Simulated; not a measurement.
# TeCd4Ta3, r2SCAN: a self-consistent calculation at fixed positions

Program: an electronic-structure code (development build), plane waves with its own PAW datasets. The cell is a known structure type with other elements put in, at an estimated volume. It was generated, and needn't be a real material.

## Input

Lengths are in Å, energies in eV and positions fractional. Keys for the starting density, mixing and convergence are left out.

```yaml
crystal:
  lattice:
    - [4.279625, 0.0, 0.0]
    - [0.0, 4.279625, 0.0]
    - [0.0, 0.0, 10.261016]
  atoms:
    - { symbol: Te, position: [0.0, 0.0, 0.5] }
    - { symbol: Cd, position: [0.0, 0.5, 0.16323] }
    - { symbol: Cd, position: [0.5, 0.0, 0.16323] }
    - { symbol: Cd, position: [0.0, 0.5, 0.83677] }
    - { symbol: Cd, position: [0.5, 0.0, 0.83677] }
    - { symbol: Ta, position: [0.5, 0.5, 0.3015] }
    - { symbol: Ta, position: [0.5, 0.5, 0.6985] }
    - { symbol: Ta, position: [0.0, 0.0, 0.0] }
kpoints:
  mp_grid: { grid: [4, 4, 2], shift: [0.0, 0.0, 0.0] }
magnetization:
  spin_polarized: false
scf:
  occupations: { method: fermi_dirac }
  lower_state_search: "off"
hamiltonian:
  pseudopotentials: { kind: paw }
  xc: r2scan
basis:
  ecutwfc: 500
```

## Result

- Free energy: -69888.1111 eV per cell, -8736.0139 eV per atom (its zero depends on the PAW datasets)
- Energy extrapolated to zero smearing: -69888.0230 eV per cell
- Valence electrons: 135
- k-points at the start of the run: 12
- Spin: not polarised

Electrons near each atom are the smooth valence density's integral over a sphere (radii in Å: Te 1.40, Cd 1.40, Ta 1.40). The spheres may overlap, only waves up to 11 Å⁻¹ are summed, and the values aren't ionic charges.

| Atom | Electrons |
|---|---|
| Te 1 | 13.91 |
| Cd 2 | 19.25 |
| Cd 3 | 19.25 |
| Cd 4 | 19.25 |
| Cd 5 | 19.25 |
| Ta 6 | 11.08 |
| Ta 7 | 11.08 |
| Ta 8 | 11.21 |

Long-wave Fourier components of the smooth valence density, as its integral over the cell times exp(-iG·r), in electrons:

| h k l | d, Å | Re | Im |
|---|---|---|---|
| 0 0 1 | 10.261 | 29.2 | 0.00 |
| 0 0 2 | 5.130 | -24.8 | 0.00 |
| 0 1 0 | 4.280 | 3.13 | 0.00 |
| 1 0 0 | 4.280 | 3.13 | 0.00 |
| 0 1 1 | 3.950 | 2.20 | 0.00 |
| 0 1 -1 | 3.950 | 2.20 | 0.00 |
| 1 0 1 | 3.950 | 2.20 | 0.00 |
| 1 0 -1 | 3.950 | 2.20 | 0.00 |
| 0 0 3 | 3.420 | -49.0 | 0.00 |
| 0 1 2 | 3.286 | 28.7 | 0.00 |
| 0 1 -2 | 3.286 | 28.7 | 0.00 |
| 1 0 2 | 3.286 | 28.7 | 0.00 |
| 1 0 -2 | 3.286 | 28.7 | 0.00 |
| 1 1 0 | 3.026 | -25.0 | 0.00 |

This state isn't known to be the ground state.
